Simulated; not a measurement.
# B2Al2Be, r2SCAN: a self-consistent calculation at fixed positions

Program: an electronic-structure code (development build), plane waves with its own PAW datasets. The cell is a crystal's, with a point defect. It was generated, and needn't be a real material.

## Input

Lengths are in Å, energies in eV and positions fractional. Keys for the starting density, mixing and convergence are left out.

```yaml
crystal:
  lattice:
    - [3.614154, -0.008477, -0.014065]
    - [-1.814419, 3.082349, 0.010466]
    - [-0.022065, 0.00622, 5.627955]
  atoms:
    - { symbol: B, position: [0.324274, 0.699055, 0.261283] }
    - { symbol: Al, position: [0.671789, 0.307854, 0.73972] }
    - { symbol: Al, position: [0.330947, 0.668132, 0.668931] }
    - { symbol: B, position: [0.677975, 0.330631, 0.357928] }
    - { symbol: Be, position: [0.004432, 0.003331, 0.011774] }
kpoints:
  mp_grid: { grid: [6, 6, 3], shift: [0.0, 0.5, 0.0] }
magnetization:
  spin_polarized: false
scf:
  occupations: { method: fermi_dirac, width: 0.1011 }
  lower_state_search: "off"
hamiltonian:
  pseudopotentials: { kind: paw }
  xc: r2scan
basis:
  ecutwfc: 500
```

## Result

- Free energy: -1479.2140 eV per cell, -295.8428 eV per atom (its zero depends on the PAW datasets)
- Energy extrapolated to zero smearing: -1479.1851 eV per cell
- Valence electrons: 14
- k-points at the start of the run: 54
- Spin: not polarised

Electrons near each atom are the smooth valence density's integral over a sphere (radii in Å: B 1.15, Al 1.40, Be 1.31). The spheres may overlap, only waves up to 11 Å⁻¹ are summed, and the values aren't ionic charges.

| Atom | Electrons |
|---|---|
| B 1 | 2.47 |
| Al 2 | 3.03 |
| Al 3 | 2.84 |
| B 4 | 2.50 |
| Be 5 | 1.50 |

Long-wave Fourier components of the smooth valence density, as its integral over the cell times exp(-iG·r), in electrons:

| h k l | d, Å | Re | Im |
|---|---|---|---|
| 0 0 1 | 5.628 | -1.37 | -0.68 |
| 1 -1 0 | 3.123 | -2.05 | -0.12 |
| 1 0 0 | 3.110 | -1.30 | 0.01 |
| 0 1 0 | 3.078 | -1.06 | 0.05 |
| 0 0 2 | 2.814 | -1.73 | 0.96 |
| 1 -1 -1 | 2.740 | 0.82 | -0.45 |
| 1 0 -1 | 2.729 | 1.03 | -1.09 |
| 1 -1 1 | 2.722 | 0.96 | 1.34 |
| 1 0 1 | 2.716 | 0.48 | 0.07 |
| 0 1 1 | 2.703 | 1.11 | 0.99 |
| 0 1 -1 | 2.698 | 0.39 | -0.05 |
| 1 -1 -2 | 2.099 | 0.17 | -0.04 |
| 1 0 -2 | 2.092 | 0.42 | 0.61 |
| 1 -1 2 | 2.082 | 0.51 | -0.61 |

This state isn't known to be the ground state.
